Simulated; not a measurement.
# BiTl2InF6, PBE: a self-consistent calculation at fixed positions

Program: an electronic-structure code (development build), plane waves with its own PAW datasets. The cell is a known structure type with other elements put in, then strained and with its atoms displaced. It was generated, and needn't be a real material.

## Input

Lengths are in Å, energies in eV and positions fractional. Keys for the starting density, mixing and convergence are left out.

```yaml
crystal:
  lattice:
    - [0.023424, 4.477936, 4.540222]
    - [4.420924, 0.112257, 4.45139]
    - [4.431598, 4.399777, 0.101583]
  atoms:
    - { symbol: Bi, position: [0.960039, 0.026687, 0.007049], spin: 0.1 }
    - { symbol: Tl, position: [0.206412, 0.23907, 0.304667], spin: 0.1 }
    - { symbol: Tl, position: [0.728762, 0.75852, 0.721409], spin: 0.1 }
    - { symbol: In, position: [0.463953, 0.541475, 0.49161], spin: 0.1 }
    - { symbol: F, position: [0.773858, 0.249404, 0.186315], spin: 0.1 }
    - { symbol: F, position: [0.248084, 0.760931, 0.230073], spin: 0.1 }
    - { symbol: F, position: [0.221326, 0.772287, 0.759277], spin: 0.1 }
    - { symbol: F, position: [0.785924, 0.249178, 0.747383], spin: 0.1 }
    - { symbol: F, position: [0.229836, 0.25978, 0.738187], spin: 0.1 }
    - { symbol: F, position: [0.768868, 0.761844, 0.254832], spin: 0.1 }
kpoints:
  mp_grid: { grid: [4, 4, 4], shift: [0.0, 0.0, 0.5] }
magnetization:
  spin_polarized: true
scf:
  occupations: { method: fermi_dirac, width: 0.0606 }
hamiltonian:
  pseudopotentials: { kind: paw }
  xc: pbe
basis:
  ecutwfc: 420
total_charge: -1.0
```

## Result

- Free energy: -45720.6719 eV per cell, -4572.0672 eV per atom (its zero depends on the PAW datasets)
- Energy extrapolated to zero smearing: -45720.6511 eV per cell
- Valence electrons: 97
- k-points at the start of the run: 32
- Spin: collinear, with every site's spin moment under 0.01 μB

Electrons near each atom are the smooth valence density's integral over a sphere (radii in Å: Bi 1.40, Tl 1.40, In 1.40, F 0.96). The spheres may overlap, only waves up to 11 Å⁻¹ are summed, and the values aren't ionic charges.

| Atom | Electrons |
|---|---|
| Bi 1 | 13.79 |
| Tl 2 | 11.23 |
| Tl 3 | 11.22 |
| In 4 | 11.54 |
| F 5 | 6.91 |
| F 6 | 6.75 |
| F 7 | 6.74 |
| F 8 | 6.82 |
| F 9 | 6.72 |
| F 10 | 6.77 |

Long-wave Fourier components of the smooth valence density, as its integral over the cell times exp(-iG·r), in electrons:

| h k l | d, Å | Re | Im |
|---|---|---|---|
| 1 1 1 | 5.188 | 9.51 | 0.59 |
| 1 0 0 | 5.151 | 7.60 | 0.59 |
| 0 0 1 | 5.031 | -1.21 | -0.06 |
| 0 1 0 | 5.014 | 3.94 | 0.73 |
| 1 1 0 | 4.442 | 14.7 | -4.96 |
| 0 1 1 | 4.414 | 14.8 | -4.08 |
| 1 0 1 | 4.380 | 13.9 | 5.59 |
| 2 1 1 | 3.188 | 19.3 | 12.8 |
| 1 2 1 | 3.135 | 19.3 | -1.34 |
| 1 0 -1 | 3.127 | 18.3 | 7.25 |
| 1 1 2 | 3.121 | 19.2 | -2.07 |
| 1 -1 0 | 3.097 | 17.6 | 10.2 |
| 0 1 -1 | 3.054 | 17.2 | -2.56 |
| 2 2 1 | 2.710 | -0.36 | 0.92 |

This state isn't known to be the ground state.
